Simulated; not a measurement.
# Li2Rh2Sn8, a composed functional: a self-consistent calculation at fixed positions

Program: an electronic-structure code (development build), plane waves with its own PAW datasets. The cell is a slab in vacuum. It was generated, and needn't be a real material.

## Input

Lengths are in Å, energies in eV and positions fractional. Keys for the starting density, mixing and convergence are left out.

```yaml
crystal:
  lattice:
    - [7.356572, 0.0, 0.0]
    - [0.0035, -9.268416, 0.0]
    - [0.0, 0.0, 20.02422321]
  atoms:
    - { symbol: Li, position: [0.267881, 0.68387, 0.53587919] }
    - { symbol: Li, position: [0.257025, 0.177038, 0.53340833] }
    - { symbol: Rh, position: [0.548197, 0.173062, 0.43817761] }
    - { symbol: Rh, position: [0.566615, 0.671771, 0.44327106] }
    - { symbol: Sn, position: [0.64355, 0.083499, 0.57109388] }
    - { symbol: Sn, position: [0.369002, 0.931335, 0.45243241] }
    - { symbol: Sn, position: [0.63354, 0.783151, 0.57551412] }
    - { symbol: Sn, position: [0.535135, 0.432906, 0.52065617] }
    - { symbol: Sn, position: [0.010015, 0.891317, 0.54872801] }
    - { symbol: Sn, position: [0.888324, 0.581558, 0.48912051] }
    - { symbol: Sn, position: [0.760884, 0.934867, 0.42448588] }
    - { symbol: Sn, position: [0.894538, 0.256299, 0.49993847] }
kpoints:
  mp_grid: { grid: [3, 2, 1], shift: [0.0, 0.5, 0.0] }
magnetization:
  spin_polarized: false
scf:
  occupations: { method: fermi_dirac }
  lower_state_search: "off"
hamiltonian:
  pseudopotentials: { kind: paw }
  xc: { exchange: r2scan, correlation: pbesol }
efield:
  axis: 3
  dipole_correction: true
basis:
  ecutwfc: 500
```

## Result

- Free energy: -61634.2698 eV per cell, -5136.1891 eV per atom (its zero depends on the PAW datasets)
- Energy extrapolated to zero smearing: -61634.1210 eV per cell
- Valence electrons: 152
- k-points at the start of the run: 3
- Spin: not polarised

Electrons near each atom are the smooth valence density's integral over a sphere (radii in Å: Li 1.40, Rh 1.40, Sn 1.40). The spheres may overlap, only waves up to 11 Å⁻¹ are summed, and the values aren't ionic charges.

| Atom | Electrons |
|---|---|
| Li 1 | 2.55 |
| Li 2 | 2.48 |
| Rh 3 | 16.15 |
| Rh 4 | 16.18 |
| Sn 5 | 12.24 |
| Sn 6 | 12.21 |
| Sn 7 | 12.21 |
| Sn 8 | 12.16 |
| Sn 9 | 12.16 |
| Sn 10 | 12.17 |
| Sn 11 | 12.15 |
| Sn 12 | 12.17 |

Long-wave Fourier components of the smooth valence density, as its integral over the cell times exp(-iG·r), in electrons:

| h k l | d, Å | Re | Im |
|---|---|---|---|
| 0 0 1 | 20.024 | -142 | -4.09 |
| 0 0 2 | 10.012 | 113 | 7.71 |
| 0 1 0 | 9.268 | 24.1 | 13.1 |
| 0 1 1 | 8.411 | -21.0 | -11.9 |
| 0 1 -1 | 8.411 | -19.3 | -10.5 |
| 1 0 0 | 7.357 | -33.8 | 46.2 |
| 1 0 1 | 6.905 | 29.9 | -35.1 |
| 1 0 -1 | 6.905 | 29.9 | -48.9 |
| 0 1 2 | 6.801 | 10.8 | 7.23 |
| 0 1 -2 | 6.801 | 8.29 | 4.76 |
| 0 0 3 | 6.675 | -74.7 | -10.3 |
| 1 0 2 | 5.928 | -19.7 | 17.8 |
| 1 0 -2 | 5.928 | -19.3 | 43.8 |
| 1 1 0 | 5.763 | -4.56 | 2.53 |

This state isn't known to be the ground state.
